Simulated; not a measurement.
# CrNdO2, PBE: a self-consistent calculation at fixed positions

Program: an electronic-structure code (development build), plane waves with its own PAW datasets. The cell is a known structure type with other elements put in, at an estimated volume. It was generated, and needn't be a real material.

## Input

Lengths are in Å, energies in eV and positions fractional. Keys for the starting density, mixing and convergence are left out.

```yaml
crystal:
  lattice:
    - [1.86658647, 3.23301834, 0.0]
    - [-1.86658647, 3.23301834, 0.0]
    - [-1.86658647, 1.07766975, 5.73560187]
  atoms:
    - { symbol: Cr, position: [0.0, 0.0, 0.0] }
    - { symbol: Nd, position: [0.5, 0.0, 0.5] }
    - { symbol: O, position: [0.108, 0.784, 0.324] }
    - { symbol: O, position: [0.892, 0.216, 0.676] }
kpoints:
  mp_grid: { grid: [6, 6, 3], shift: [0.0, 0.5, 0.0] }
magnetization:
  spin_polarized: true
scf:
  occupations: { method: fermi_dirac, width: 0.0835 }
hamiltonian:
  pseudopotentials: { kind: paw }
  xc: pbe
basis:
  ecutwfc: 420
```

## Result

- Free energy: -11847.2799 eV per cell, -2961.8200 eV per atom (its zero depends on the PAW datasets)
- Energy extrapolated to zero smearing: -11847.2318 eV per cell
- Valence electrons: 40
- k-points at the start of the run: 54 (the crystal's symmetry wasn't imposed)
- Spin: collinear
- Total spin moment of the cell: about 6.8 μB

Electrons near each atom are the smooth valence density's integral over a sphere (radii in Å: Cr 1.40, Nd 1.40, O 0.95). The spheres may overlap, only waves up to 11 Å⁻¹ are summed, and the values aren't ionic charges. The spin moments are the program's own, from other spheres that don't overlap.

| Atom | Electrons | Spin moment, μB |
|---|---|---|
| Cr 1 | 13.58 | 2.58 |
| Nd 2 | 11.62 | 2.98 |
| O 3 | 5.73 | -0.04 |
| O 4 | 5.73 | -0.04 |

Long-wave Fourier components of the smooth valence density, as its integral over the cell times exp(-iG·r), in electrons:

| h k l | d, Å | Re | Im |
|---|---|---|---|
| 0 0 1 | 5.736 | -3.71 | 0.00 |
| 1 0 0 | 3.177 | 9.90 | 0.00 |
| 0 1 1 | 3.177 | 9.90 | 0.00 |
| 1 1 0 | 3.177 | 9.90 | 0.00 |
| 0 1 0 | 3.026 | 18.0 | 0.00 |
| 1 0 -1 | 3.026 | 18.0 | 0.00 |
| 1 1 1 | 3.026 | 18.0 | 0.00 |
| 0 0 2 | 2.868 | 10.2 | 0.00 |
| 0 1 2 | 2.584 | 6.42 | 0.00 |
| 1 0 1 | 2.584 | 6.42 | 0.00 |
| 1 1 -1 | 2.584 | 6.42 | 0.00 |
| 1 0 -2 | 2.356 | -4.00 | 0.00 |
| 0 1 -1 | 2.356 | -4.00 | 0.00 |
| 1 1 2 | 2.356 | -4.00 | 0.00 |

This state isn't known to be the ground state. An open f shell has many self-consistent states, and a run often ends in a higher one.
